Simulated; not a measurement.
# TbB2Co3, PBEsol: a self-consistent calculation at fixed positions

Program: an electronic-structure code (development build), plane waves with its own PAW datasets. The cell is strained, with displaced atoms. It was generated, and needn't be a real material.

## Input

Lengths are in Å, energies in eV and positions fractional. Keys for the starting density, mixing and convergence are left out.

```yaml
crystal:
  lattice:
    - [5.256999, 0.079759, -0.06448]
    - [-2.559426, 4.417634, 0.073801]
    - [-0.038448, 0.028615, 3.006892]
  atoms:
    - { symbol: Tb, position: [0.006085, 0.005711, 0.001554] }
    - { symbol: B, position: [0.335459, 0.661197, 0.990223] }
    - { symbol: B, position: [0.660856, 0.344933, 0.996928] }
    - { symbol: Co, position: [0.492036, 0.998829, 0.486574] }
    - { symbol: Co, position: [0.512108, 0.504519, 0.511288] }
    - { symbol: Co, position: [0.00286, 0.508454, 0.502909] }
kpoints:
  mp_grid: { grid: [4, 4, 6], shift: [0.0, 0.0, 0.0] }
magnetization:
  spin_polarized: false
scf:
  occupations: { method: gaussian, width: 0.0223 }
  lower_state_search: "off"
hamiltonian:
  pseudopotentials: { kind: paw }
  xc: pbesol
basis:
  ecutwfc: 420
```

## Result

- Free energy: -25418.4790 eV per cell, -4236.4132 eV per atom (its zero depends on the PAW datasets)
- Energy extrapolated to zero smearing: -25418.4694 eV per cell
- Valence electrons: 76
- k-points at the start of the run: 52
- Spin: not polarised

Electrons near each atom are the smooth valence density's integral over a sphere (radii in Å: Tb 1.40, B 1.15, Co 1.39). The spheres may overlap, only waves up to 11 Å⁻¹ are summed, and the values aren't ionic charges.

| Atom | Electrons |
|---|---|
| Tb 1 | 17.00 |
| B 2 | 2.85 |
| B 3 | 2.91 |
| Co 4 | 17.11 |
| Co 5 | 17.27 |
| Co 6 | 17.05 |

Long-wave Fourier components of the smooth valence density, as its integral over the cell times exp(-iG·r), in electrons:

| h k l | d, Å | Re | Im |
|---|---|---|---|
| 1 0 0 | 4.588 | -2.03 | -0.48 |
| 1 -1 0 | 4.465 | -1.70 | -1.95 |
| 0 1 0 | 4.455 | -2.18 | 0.82 |
| 0 0 1 | 3.006 | -23.4 | 0.08 |
| 2 -1 0 | 2.627 | 0.71 | 2.02 |
| 1 1 0 | 2.621 | 0.63 | -1.83 |
| 1 -2 0 | 2.552 | 0.44 | 1.28 |
| 1 -1 -1 | 2.531 | 20.6 | -0.05 |
| 1 0 -1 | 2.529 | 20.4 | -0.70 |
| 0 1 1 | 2.514 | 20.2 | -3.49 |
| 1 0 1 | 2.500 | 20.1 | -0.26 |
| 0 1 -1 | 2.470 | 20.1 | 0.77 |
| 1 -1 1 | 2.458 | 20.1 | 2.77 |
| 2 0 0 | 2.294 | 40.1 | -1.66 |

This state isn't known to be the ground state.
